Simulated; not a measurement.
# Eu2Rh2Sn8, r2SCAN: a self-consistent calculation at fixed positions

Program: an electronic-structure code (development build), plane waves with its own PAW datasets. The cell is a known structure type with other elements put in, at an estimated volume. It was generated, and needn't be a real material.

## Input

Lengths are in Å, energies in eV and positions fractional. Keys for the starting density, mixing and convergence are left out.

```yaml
crystal:
  lattice:
    - [0.0, 6.919093, 0.0]
    - [6.919093, 0.0, 0.0]
    - [3.459547, 3.459547, -5.968194]
  atoms:
    - { symbol: Eu, position: [0.0, 0.0, 0.0] }
    - { symbol: Eu, position: [0.5, 0.5, 0.0] }
    - { symbol: Rh, position: [0.25, 0.25, 0.5] }
    - { symbol: Rh, position: [0.75, 0.75, 0.5] }
    - { symbol: Sn, position: [0.70492, 0.52566, 0.26942] }
    - { symbol: Sn, position: [0.52566, 0.02566, 0.26942] }
    - { symbol: Sn, position: [0.02566, 0.20492, 0.26942] }
    - { symbol: Sn, position: [0.20492, 0.70492, 0.26942] }
    - { symbol: Sn, position: [0.79508, 0.29508, 0.73058] }
    - { symbol: Sn, position: [0.97434, 0.79508, 0.73058] }
    - { symbol: Sn, position: [0.47434, 0.97434, 0.73058] }
    - { symbol: Sn, position: [0.29508, 0.47434, 0.73058] }
kpoints:
  mp_grid: { grid: [3, 3, 3], shift: [0.0, 0.0, 0.5] }
magnetization:
  spin_polarized: false
scf:
  occupations: { method: fermi_dirac }
  lower_state_search: standard
hamiltonian:
  pseudopotentials: { kind: paw }
  xc: r2scan
basis:
  ecutwfc: 500
```

## Result

- Free energy: -78688.4606 eV per cell, -6557.3717 eV per atom (its zero depends on the PAW datasets)
- Energy extrapolated to zero smearing: -78688.2644 eV per cell
- Valence electrons: 180
- k-points at the start of the run: 14 (the crystal's symmetry wasn't imposed)
- Spin: not polarised

Electrons near each atom are the smooth valence density's integral over a sphere (radii in Å: Eu 1.40, Rh 1.40, Sn 1.40). The spheres may overlap, only waves up to 11 Å⁻¹ are summed, and the values aren't ionic charges.

| Atom | Electrons |
|---|---|
| Eu 1 | 14.95 |
| Eu 2 | 14.95 |
| Rh 3 | 16.19 |
| Rh 4 | 16.19 |
| Sn 5 | 12.24 |
| Sn 6 | 12.24 |
| Sn 7 | 12.24 |
| Sn 8 | 12.24 |
| Sn 9 | 12.24 |
| Sn 10 | 12.24 |
| Sn 11 | 12.24 |
| Sn 12 | 12.24 |

Long-wave Fourier components of the smooth valence density, as its integral over the cell times exp(-iG·r), in electrons:

| h k l | d, Å | Re | Im |
|---|---|---|---|
| 0 0 1 | 5.968 | -13.1 | 0.00 |
| 1 -1 0 | 4.893 | 29.6 | 0.00 |
| 1 1 1 | 4.893 | 29.6 | 0.00 |
| 1 1 2 | 3.784 | 0.38 | 0.00 |
| 1 -1 1 | 3.784 | 0.39 | 0.00 |
| 1 -1 -1 | 3.784 | 0.39 | 0.00 |
| 1 1 0 | 3.784 | 0.38 | 0.00 |
| 0 2 1 | 3.459 | 14.3 | 0.00 |
| 2 0 1 | 3.459 | 14.3 | 0.00 |
| 1 2 2 | 2.995 | 32.9 | 0.00 |
| 2 1 2 | 2.995 | -32.9 | 0.00 |
| 1 -2 -1 | 2.995 | -32.9 | 0.00 |
| 2 -1 1 | 2.995 | 32.9 | 0.00 |
| 1 -2 0 | 2.995 | -32.9 | 0.00 |

This state isn't known to be the ground state.
